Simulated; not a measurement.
# Ge2ThRu2, PBE: a self-consistent calculation at fixed positions

Program: an electronic-structure code (development build), plane waves with its own PAW datasets. The cell is strained, with displaced atoms. It was generated, and needn't be a real material.

## Input

Lengths are in Å, energies in eV and positions fractional. Keys for the starting density, mixing and convergence are left out.

```yaml
crystal:
  lattice:
    - [0.118051, 4.19368, -0.083606]
    - [4.021072, 0.118051, 0.100838]
    - [1.952003, 2.253334, -5.136909]
  atoms:
    - { symbol: Ge, position: [0.392208, 0.389354, 0.246962] }
    - { symbol: Ge, position: [0.599474, 0.633159, 0.749573] }
    - { symbol: Th, position: [0.016445, 0.016362, 0.98828] }
    - { symbol: Ru, position: [0.732262, 0.250377, 0.514129] }
    - { symbol: Ru, position: [0.251959, 0.76593, 0.494938] }
kpoints:
  mp_grid: { grid: [5, 5, 4], shift: [0.5, 0.5, 0.0] }
magnetization:
  spin_polarized: false
scf:
  occupations: { method: fermi_dirac }
  lower_state_search: "off"
hamiltonian:
  pseudopotentials: { kind: paw }
  xc: pbe
basis:
  ecutwfc: 420
```

## Result

- Free energy: -33583.5779 eV per cell, -6716.7156 eV per atom (its zero depends on the PAW datasets)
- Energy extrapolated to zero smearing: -33583.5196 eV per cell
- Valence electrons: 72
- k-points at the start of the run: 51
- Spin: not polarised

Electrons near each atom are the smooth valence density's integral over a sphere (radii in Å: Ge 1.40, Th 1.40, Ru 1.40). The spheres may overlap, only waves up to 11 Å⁻¹ are summed, and the values aren't ionic charges.

| Atom | Electrons |
|---|---|
| Ge 1 | 13.59 |
| Ge 2 | 13.73 |
| Th 3 | 8.58 |
| Ru 4 | 15.49 |
| Ru 5 | 15.47 |

Long-wave Fourier components of the smooth valence density, as the integral over the cell of the density times exp(-iG·r), in electrons:

| h k l | d, Å | Re | Im |
|---|---|---|---|
| 0 0 1 | 5.138 | -18.7 | 1.36 |
| 1 0 1 | 3.933 | -7.52 | -0.69 |
| 1 0 0 | 3.822 | -13.1 | -1.14 |
| 0 1 0 | 3.802 | -8.84 | 0.47 |
| 0 1 1 | 3.676 | -9.27 | 0.72 |
| 1 1 1 | 2.986 | 3.54 | -0.57 |
| 1 -1 0 | 2.815 | 3.58 | -0.05 |
| 1 0 2 | 2.706 | 18.4 | 0.81 |
| 0 1 -1 | 2.671 | 13.3 | -1.48 |
| 1 0 -1 | 2.599 | 15.3 | -0.16 |
| 1 1 0 | 2.590 | 21.8 | -0.69 |
| 1 1 2 | 2.573 | 16.7 | -1.07 |
| 0 0 2 | 2.569 | 1.09 | -0.93 |
| 0 1 2 | 2.544 | 13.7 | -0.36 |

This state isn't known to be the ground state.
